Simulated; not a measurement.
# Te4K4Mn2, RPBE: a self-consistent calculation at fixed positions

Program: an electronic-structure code (development build), plane waves with its own PAW datasets. The cell is a known structure type with other elements put in, then strained and with its atoms displaced. It was generated, and needn't be a real material.

## Input

Lengths are in Å, energies in eV and positions fractional. Keys for the starting density, mixing and convergence are left out.

```yaml
crystal:
  lattice:
    - [0.147297, -0.069539, 6.650327]
    - [7.395758, 0.359261, 0.161424]
    - [3.965615, 7.149299, -3.316868]
  atoms:
    - { symbol: Te, position: [0.88883, 0.338593, 0.768588] }
    - { symbol: Te, position: [0.102174, 0.703636, 0.213739] }
    - { symbol: Te, position: [0.616594, 0.056862, 0.2127] }
    - { symbol: Te, position: [0.386824, 0.911559, 0.78037] }
    - { symbol: K, position: [0.164991, 0.17053, 0.290751] }
    - { symbol: K, position: [0.876053, 0.805022, 0.698906] }
    - { symbol: K, position: [0.342496, 0.469342, 0.71177] }
    - { symbol: K, position: [0.636571, 0.507143, 0.28438] }
    - { symbol: Mn, position: [0.26336, 0.013622, 0.00267] }
    - { symbol: Mn, position: [0.741118, 0.009571, 0.013374] }
kpoints:
  mp_grid: { grid: [3, 3, 3], shift: [0.5, 0.0, 0.0] }
magnetization:
  spin_polarized: true
scf:
  occupations: { method: fermi_dirac }
hamiltonian:
  pseudopotentials: { kind: paw }
  xc: rpbe
basis:
  ecutwfc: 420
```

## Result

- Free energy: -41937.7617 eV per cell, -4193.7762 eV per atom (its zero depends on the PAW datasets)
- Energy extrapolated to zero smearing: -41937.7615 eV per cell
- Valence electrons: 130
- k-points at the start of the run: 14
- Spin: collinear
- Total spin moment of the cell: about 0.0 μB

Electrons near each atom are the smooth valence density's integral over a sphere (radii in Å: Te 1.40, K 1.40, Mn 1.40). The spheres may overlap, only waves up to 11 Å⁻¹ are summed, and the values aren't ionic charges. The spin moments are the program's own, from other spheres that don't overlap.

| Atom | Electrons | Spin moment, μB |
|---|---|---|
| Te 1 | 14.23 | 0.01 |
| Te 2 | 14.25 | -0.01 |
| Te 3 | 14.39 | -0.01 |
| Te 4 | 14.19 | 0.00 |
| K 5 | 7.84 | 0.00 |
| K 6 | 7.85 | 0.00 |
| K 7 | 7.86 | 0.00 |
| K 8 | 7.84 | 0.00 |
| Mn 9 | 14.17 | 3.87 |
| Mn 10 | 14.30 | -3.70 |

Long-wave Fourier components of the smooth valence density, as its integral over the cell times exp(-iG·r), in electrons:

| h k l | d, Å | Re | Im |
|---|---|---|---|
| 0 0 1 | 6.909 | 30.6 | -1.05 |
| 0 1 1 | 6.781 | 34.1 | -7.24 |
| 0 1 0 | 6.248 | 31.8 | 1.46 |
| 1 0 -1 | 6.045 | -5.37 | -1.82 |
| 1 0 0 | 5.932 | -0.82 | -0.93 |
| 1 1 0 | 5.048 | -5.31 | -0.10 |
| 1 -1 -1 | 4.825 | -5.64 | 3.60 |
| 1 1 1 | 4.175 | 21.2 | -0.50 |
| 1 -1 -2 | 4.117 | 18.5 | 0.61 |
| 0 1 2 | 4.090 | 28.9 | -6.65 |
| 1 1 -1 | 3.984 | -25.6 | 2.11 |
| 1 0 -2 | 3.829 | -6.29 | 2.86 |
| 1 -1 0 | 3.812 | -23.1 | -3.39 |
| 1 0 1 | 3.743 | -0.81 | 1.26 |

This state isn't known to be the ground state.
